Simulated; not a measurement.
# Li4Cl4O8, a composed functional: a self-consistent calculation at fixed positions

Program: an electronic-structure code (development build), plane waves with its own PAW datasets. The cell is strained, with displaced atoms. It was generated, and needn't be a real material.

## Input

Lengths are in Å, energies in eV and positions fractional. Keys for the starting density, mixing and convergence are left out.

```yaml
crystal:
  lattice:
    - [4.599123, 0.030127, 0.096678]
    - [0.030127, 4.56397, -0.091271]
    - [0.210827, -0.199037, 10.176465]
  atoms:
    - { symbol: Li, position: [0.248199, 0.741459, 0.254437] }
    - { symbol: Li, position: [0.738861, 0.255381, 0.754537] }
    - { symbol: Li, position: [0.759125, 0.255859, 0.249244] }
    - { symbol: Li, position: [0.245593, 0.784491, 0.753722] }
    - { symbol: Cl, position: [0.759481, 0.744754, 0.06967] }
    - { symbol: Cl, position: [0.747991, 0.736539, 0.576386] }
    - { symbol: Cl, position: [0.231589, 0.268587, 0.424512] }
    - { symbol: Cl, position: [0.284201, 0.261238, 0.928345] }
    - { symbol: O, position: [0.538372, 0.583871, 0.158403] }
    - { symbol: O, position: [0.97999, 0.549241, 0.664994] }
    - { symbol: O, position: [0.953976, 0.948845, 0.155828] }
    - { symbol: O, position: [0.546858, 0.93942, 0.648639] }
    - { symbol: O, position: [0.037638, 0.435584, 0.343329] }
    - { symbol: O, position: [0.423475, 0.447528, 0.845647] }
    - { symbol: O, position: [0.452849, 0.061312, 0.360568] }
    - { symbol: O, position: [0.057756, 0.042414, 0.849918] }
kpoints:
  mp_grid: { grid: [4, 4, 2], shift: [0.5, 0.5, 0.0] }
magnetization:
  spin_polarized: false
scf:
  occupations: { method: gaussian, width: 0.0168 }
  lower_state_search: "off"
hamiltonian:
  pseudopotentials: { kind: paw }
  xc: { exchange: r2scan, correlation: pbesol }
total_charge: 2
basis:
  ecutwfc: 500
```

## Result

- Free energy: -9722.0311 eV per cell, -607.6269 eV per atom (its zero depends on the PAW datasets)
- Energy extrapolated to zero smearing: -9722.0293 eV per cell
- Valence electrons: 86
- k-points at the start of the run: 16
- Spin: not polarised

Electrons near each atom are the smooth valence density's integral over a sphere (radii in Å: Li 1.40, Cl 1.28, O 0.95). The spheres may overlap, only waves up to 11 Å⁻¹ are summed, and the values aren't ionic charges.

| Atom | Electrons |
|---|---|
| Li 1 | 3.86 |
| Li 2 | 3.46 |
| Li 3 | 3.76 |
| Li 4 | 4.37 |
| Cl 5 | 7.33 |
| Cl 6 | 7.41 |
| Cl 7 | 7.95 |
| Cl 8 | 7.89 |
| O 9 | 5.84 |
| O 10 | 5.65 |
| O 11 | 5.79 |
| O 12 | 5.95 |
| O 13 | 5.95 |
| O 14 | 6.13 |
| O 15 | 5.87 |
| O 16 | 5.70 |

Long-wave Fourier components of the smooth valence density, as its integral over the cell times exp(-iG·r), in electrons:

| h k l | d, Å | Re | Im |
|---|---|---|---|
| 0 0 1 | 10.164 | 0.03 | 0.29 |
| 0 0 2 | 5.082 | -12.0 | 0.89 |
| 1 0 0 | 4.596 | 0.42 | -2.01 |
| 0 1 0 | 4.561 | -0.76 | 0.79 |
| 1 0 1 | 4.255 | 1.51 | -1.03 |
| 0 1 -1 | 4.225 | 0.46 | 0.79 |
| 1 0 -1 | 4.123 | -1.55 | 0.29 |
| 0 1 1 | 4.100 | -0.10 | 1.12 |
| 1 0 2 | 3.482 | 20.4 | 0.34 |
| 0 1 -2 | 3.464 | -23.4 | -0.43 |
| 0 0 3 | 3.388 | 0.01 | -0.56 |
| 1 0 -2 | 3.339 | -23.2 | 0.54 |
| 0 1 2 | 3.329 | 24.8 | -1.01 |
| 1 1 0 | 3.261 | -10.5 | 0.51 |

This state isn't known to be the ground state.
